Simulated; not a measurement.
# B, PBE: a self-consistent calculation at fixed positions

Program: an electronic-structure code (development build), plane waves with its own PAW datasets. The system is an isolated atom, molecule or cluster in a periodic box.

## Input

Lengths are in Å, energies in eV and positions fractional. Keys for the starting density, mixing and convergence are left out.

```yaml
crystal:
  lattice:
    - [8.101523, 0.0, 0.0]
    - [0.0, 8.054236, 0.0]
    - [0.0, 0.0, 9.339641]
  atoms:
    - { symbol: B, position: [0.717129, 0.534369, 0.290017] }
kpoints:
  mp_grid: { grid: [1, 1, 1], shift: [0.0, 0.0, 0.0] }
magnetization:
  spin_polarized: false
scf:
  occupations: { method: fermi_dirac }
  lower_state_search: "off"
hamiltonian:
  pseudopotentials: { kind: paw }
  xc: pbe
basis:
  ecutwfc: 420
```

## Result

- Free energy: -149.4780 eV per cell, -149.4780 eV per atom (its zero depends on the PAW datasets)
- Energy extrapolated to zero smearing: -149.3428 eV per cell
- Valence electrons: 3
- k-points at the start of the run: 1
- Spin: not polarised

Electrons near each atom are the smooth valence density's integral over a sphere (radii in Å: B 1.15). The spheres may overlap, only waves up to 11 Å⁻¹ are summed, and the values aren't ionic charges.

| Atom | Electrons |
|---|---|
| B 1 | 1.88 |

Long-wave Fourier components of the smooth valence density, as its integral over the cell times exp(-iG·r), in electrons:

| h k l | d, Å | Re | Im |
|---|---|---|---|
| 0 0 1 | 9.340 | -0.67 | -2.60 |
| 1 0 0 | 8.101 | -0.53 | 2.54 |
| 0 1 0 | 8.054 | -2.53 | 0.56 |
| 1 0 1 | 6.120 | 2.33 | -0.10 |
| 1 0 -1 | 6.120 | -2.09 | -1.03 |
| 0 1 1 | 6.099 | 1.05 | 2.08 |
| 0 1 -1 | 6.099 | 0.08 | -2.33 |
| 1 1 0 | 5.712 | -0.02 | -2.25 |
| 1 -1 0 | 5.712 | 0.93 | -2.06 |
| 1 1 1 | 4.873 | -1.97 | 0.53 |
| 1 1 -1 | 4.873 | 1.98 | 0.49 |
| 1 -1 1 | 4.873 | -2.01 | -0.35 |
| 1 -1 -1 | 4.873 | 1.59 | 1.27 |
| 0 0 2 | 4.670 | -1.72 | 0.95 |

This state isn't known to be the ground state.
